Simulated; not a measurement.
# Ga4CaBaO8, r2SCAN: a self-consistent calculation at fixed positions

Program: an electronic-structure code (development build), plane waves with its own PAW datasets. The cell is strained, with displaced atoms. It was generated, and needn't be a real material.

## Input

Lengths are in Å, energies in eV and positions fractional. Keys for the starting density, mixing and convergence are left out.

```yaml
crystal:
  lattice:
    - [-0.027729, -0.00326, 5.303697]
    - [4.146857, -4.518244, 2.632585]
    - [4.162968, 4.50783, -2.676929]
  atoms:
    - { symbol: Ga, position: [0.616824, 0.139344, 0.456373] }
    - { symbol: Ga, position: [0.280501, 0.878844, 0.536717] }
    - { symbol: Ga, position: [0.612, 0.535464, 0.868267] }
    - { symbol: Ga, position: [0.296403, 0.453023, 0.124997] }
    - { symbol: Ca, position: [0.942052, 0.50173, 0.511203] }
    - { symbol: Ba, position: [0.025696, 0.998756, 0.01418] }
    - { symbol: O, position: [0.276831, 0.124604, 0.462371] }
    - { symbol: O, position: [0.927977, 0.880954, 0.548528] }
    - { symbol: O, position: [0.267474, 0.553233, 0.881917] }
    - { symbol: O, position: [0.931468, 0.464187, 0.128624] }
    - { symbol: O, position: [0.406222, 0.665531, 0.337019] }
    - { symbol: O, position: [0.740763, 0.337639, 0.673056] }
    - { symbol: O, position: [0.576696, 0.191128, 0.202062] }
    - { symbol: O, position: [0.59543, 0.825179, 0.823024] }
kpoints:
  mp_grid: { grid: [4, 3, 3], shift: [0.5, 0.5, 0.5] }
magnetization:
  spin_polarized: false
scf:
  occupations: { method: gaussian, width: 0.1082 }
  lower_state_search: "off"
hamiltonian:
  pseudopotentials: { kind: paw }
  xc: r2scan
basis:
  ecutwfc: 500
```

## Result

- Free energy: -27508.7736 eV per cell, -1964.9124 eV per atom (its zero depends on the PAW datasets)
- Energy extrapolated to zero smearing: -27508.7736 eV per cell
- Valence electrons: 120
- k-points at the start of the run: 18
- Spin: not polarised

Electrons near each atom are the smooth valence density's integral over a sphere (radii in Å: Ga 1.40, Ca 1.40, Ba 1.40, O 0.95). The spheres may overlap, only waves up to 11 Å⁻¹ are summed, and the values aren't ionic charges.

| Atom | Electrons |
|---|---|
| Ga 1 | 13.66 |
| Ga 2 | 13.17 |
| Ga 3 | 13.32 |
| Ga 4 | 13.34 |
| Ca 5 | 8.41 |
| Ba 6 | 7.33 |
| O 7 | 5.79 |
| O 8 | 5.73 |
| O 9 | 5.79 |
| O 10 | 5.73 |
| O 11 | 5.78 |
| O 12 | 5.82 |
| O 13 | 5.83 |
| O 14 | 5.66 |

Long-wave Fourier components of the smooth valence density, as the integral over the cell of the density times exp(-iG·r), in electrons:

| h k l | d, Å | Re | Im |
|---|---|---|---|
| 0 1 0 | 6.120 | -11.4 | -1.20 |
| 0 0 1 | 6.105 | -11.5 | -0.26 |
| 1 1 -1 | 4.575 | -13.1 | -2.10 |
| 1 0 0 | 4.570 | -14.2 | -2.99 |
| 0 1 -1 | 4.511 | -12.6 | 1.82 |
| 1 0 -1 | 4.492 | 11.8 | -0.80 |
| 1 1 0 | 4.449 | 12.3 | 1.64 |
| 0 1 1 | 4.155 | -38.0 | 0.47 |
| 1 -1 0 | 3.184 | -10.7 | -4.09 |
| 1 1 -2 | 3.183 | -10.4 | -3.16 |
| 1 2 -1 | 3.172 | -13.5 | 1.58 |
| 1 0 1 | 3.164 | -12.5 | -0.78 |
| 1 -1 -1 | 3.090 | 19.6 | 11.6 |
| 1 0 -2 | 3.088 | 18.7 | 10.3 |

This state isn't known to be the ground state.
